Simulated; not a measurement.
# Mg3Sn3Cu3Rb2Na2S2, a composed functional: a self-consistent calculation at fixed positions

Program: an electronic-structure code (development build), plane waves with its own PAW datasets. The cell is a stack of two films. It was generated, and needn't be a real material.

## Input

Lengths are in Å, energies in eV and positions fractional. Keys for the starting density, mixing and convergence are left out.

```yaml
crystal:
  lattice:
    - [4.652303, -0.006868, -0.015413]
    - [-0.010406, 7.146609, 0.102779]
    - [-0.040618, 0.178774, 12.306309]
  atoms:
    - { symbol: Mg, position: [0.685975, 0.702431, 0.075238] }
    - { symbol: Mg, position: [0.190656, 0.224327, 0.230073] }
    - { symbol: Mg, position: [0.693134, 0.706978, 0.398722] }
    - { symbol: Sn, position: [0.223359, 0.457212, 0.081094] }
    - { symbol: Sn, position: [0.700048, 0.963462, 0.243092] }
    - { symbol: Sn, position: [0.225292, 0.446815, 0.407407] }
    - { symbol: Cu, position: [0.720229, 0.212282, 0.077016] }
    - { symbol: Cu, position: [0.198672, 0.720912, 0.233548] }
    - { symbol: Cu, position: [0.714015, 0.218256, 0.412872] }
    - { symbol: Rb, position: [0.203165, 0.250532, 0.852375] }
    - { symbol: Rb, position: [0.718215, 0.951614, 0.646527] }
    - { symbol: Na, position: [0.205824, 0.565616, 0.626422] }
    - { symbol: Na, position: [0.726818, 0.601706, 0.861782] }
    - { symbol: S, position: [0.189116, 0.797123, 0.848829] }
    - { symbol: S, position: [0.679056, 0.386978, 0.644217] }
kpoints:
  mp_grid: { grid: [4, 3, 2], shift: [0.5, 0.0, 0.5] }
magnetization:
  spin_polarized: false
scf:
  occupations: { method: gaussian, width: 0.231 }
  lower_state_search: "off"
hamiltonian:
  pseudopotentials: { kind: paw }
  xc: { exchange: { slater: 0.17, pbe: 0.83 }, correlation: lyp }
basis:
  ecutwfc: 420
```

## Result

- Free energy: -54781.9314 eV per cell, -3652.1288 eV per atom (its zero depends on the PAW datasets)
- Energy extrapolated to zero smearing: -54781.8678 eV per cell
- Valence electrons: 177
- k-points at the start of the run: 12
- Spin: not polarised

Electrons near each atom are the smooth valence density's integral over a sphere (radii in Å: Mg 1.40, Sn 1.40, Cu 1.40, Rb 1.40, Na 1.40, S 1.32). The spheres may overlap, only waves up to 11 Å⁻¹ are summed, and the values aren't ionic charges.

| Atom | Electrons |
|---|---|
| Mg 1 | 8.84 |
| Mg 2 | 9.08 |
| Mg 3 | 8.92 |
| Sn 4 | 12.41 |
| Sn 5 | 12.38 |
| Sn 6 | 12.27 |
| Cu 7 | 18.25 |
| Cu 8 | 18.33 |
| Cu 9 | 18.20 |
| Rb 10 | 7.48 |
| Rb 11 | 7.46 |
| Na 12 | 8.40 |
| Na 13 | 8.37 |
| S 14 | 5.20 |
| S 15 | 5.22 |

Long-wave Fourier components of the smooth valence density, as its integral over the cell times exp(-iG·r), in electrons:

| h k l | d, Å | Re | Im |
|---|---|---|---|
| 0 0 1 | 12.302 | 4.95 | -48.5 |
| 0 1 0 | 7.144 | -20.5 | -8.92 |
| 0 1 1 | 6.257 | -3.66 | -4.10 |
| 0 0 2 | 6.151 | -9.36 | -3.86 |
| 0 1 -1 | 6.102 | 4.04 | 7.78 |
| 0 1 2 | 4.729 | -15.4 | -25.6 |
| 1 0 0 | 4.652 | -3.22 | 13.6 |
| 0 1 -2 | 4.596 | -18.3 | -22.2 |
| 1 0 -1 | 4.361 | 2.95 | -3.98 |
| 1 0 1 | 4.342 | 2.12 | -2.40 |
| 0 0 3 | 4.101 | -1.20 | -19.5 |
| 1 -1 0 | 3.904 | -20.6 | 32.1 |
| 1 1 0 | 3.894 | 7.45 | 36.3 |
| 1 -1 -1 | 3.744 | -12.1 | -23.6 |

This state isn't known to be the ground state.
